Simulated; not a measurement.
# AgHg2Ti, PBE: a self-consistent calculation at fixed positions

Program: an electronic-structure code (development build), plane waves with its own PAW datasets. The cell is strained, with displaced atoms. It was generated, and needn't be a real material.

## Input

Lengths are in Å, energies in eV and positions fractional. Keys for the starting density, mixing and convergence are left out.

```yaml
crystal:
  lattice:
    - [4.29718, 0.030514, 0.003979]
    - [0.030514, 4.276812, -0.047765]
    - [0.003893, -0.046729, 4.084984]
  atoms:
    - { symbol: Ag, position: [0.023545, 0.990323, 0.940341] }
    - { symbol: Hg, position: [0.983632, 0.452144, 0.475479] }
    - { symbol: Hg, position: [0.510199, 0.953655, 0.487887] }
    - { symbol: Ti, position: [0.535689, 0.506427, 0.966343] }
kpoints:
  mp_grid: { grid: [4, 4, 5], shift: [0.0, 0.5, 0.5] }
magnetization:
  spin_polarized: false
scf:
  occupations: { method: fermi_dirac, width: 0.032 }
  lower_state_search: "off"
hamiltonian:
  pseudopotentials: { kind: paw }
  xc: pbe
basis:
  ecutwfc: 420
```

## Result

- Free energy: -37716.3308 eV per cell, -9429.0827 eV per atom (its zero depends on the PAW datasets)
- Energy extrapolated to zero smearing: -37716.3203 eV per cell
- Valence electrons: 71
- k-points at the start of the run: 40
- Spin: not polarised

Electrons near each atom are the smooth valence density's integral over a sphere (radii in Å: Ag 1.40, Hg 1.40, Ti 1.40). The spheres may overlap, only waves up to 11 Å⁻¹ are summed, and the values aren't ionic charges.

| Atom | Electrons |
|---|---|
| Ag 1 | 18.16 |
| Hg 2 | 18.74 |
| Hg 3 | 18.74 |
| Ti 4 | 10.69 |

Long-wave Fourier components of the smooth valence density, as its integral over the cell times exp(-iG·r), in electrons:

| h k l | d, Å | Re | Im |
|---|---|---|---|
| 1 0 0 | 4.297 | 6.29 | 2.38 |
| 0 1 0 | 4.276 | 6.27 | 1.18 |
| 0 0 1 | 4.084 | -7.67 | 3.87 |
| 1 1 0 | 3.053 | -4.18 | -10.9 |
| 1 -1 0 | 3.009 | -4.52 | 2.87 |
| 0 1 -1 | 2.987 | 5.16 | -2.93 |
| 1 0 1 | 2.963 | 5.47 | -0.09 |
| 1 0 -1 | 2.957 | 4.27 | -4.31 |
| 0 1 1 | 2.921 | 3.84 | 4.99 |
| 1 1 -1 | 2.462 | 35.0 | -3.45 |
| 1 -1 1 | 2.443 | 36.3 | -1.33 |
| 1 1 1 | 2.428 | 34.2 | 11.0 |
| 1 -1 -1 | 2.403 | 32.5 | -15.6 |
| 2 0 0 | 2.148 | 30.5 | -4.32 |

This state isn't known to be the ground state.
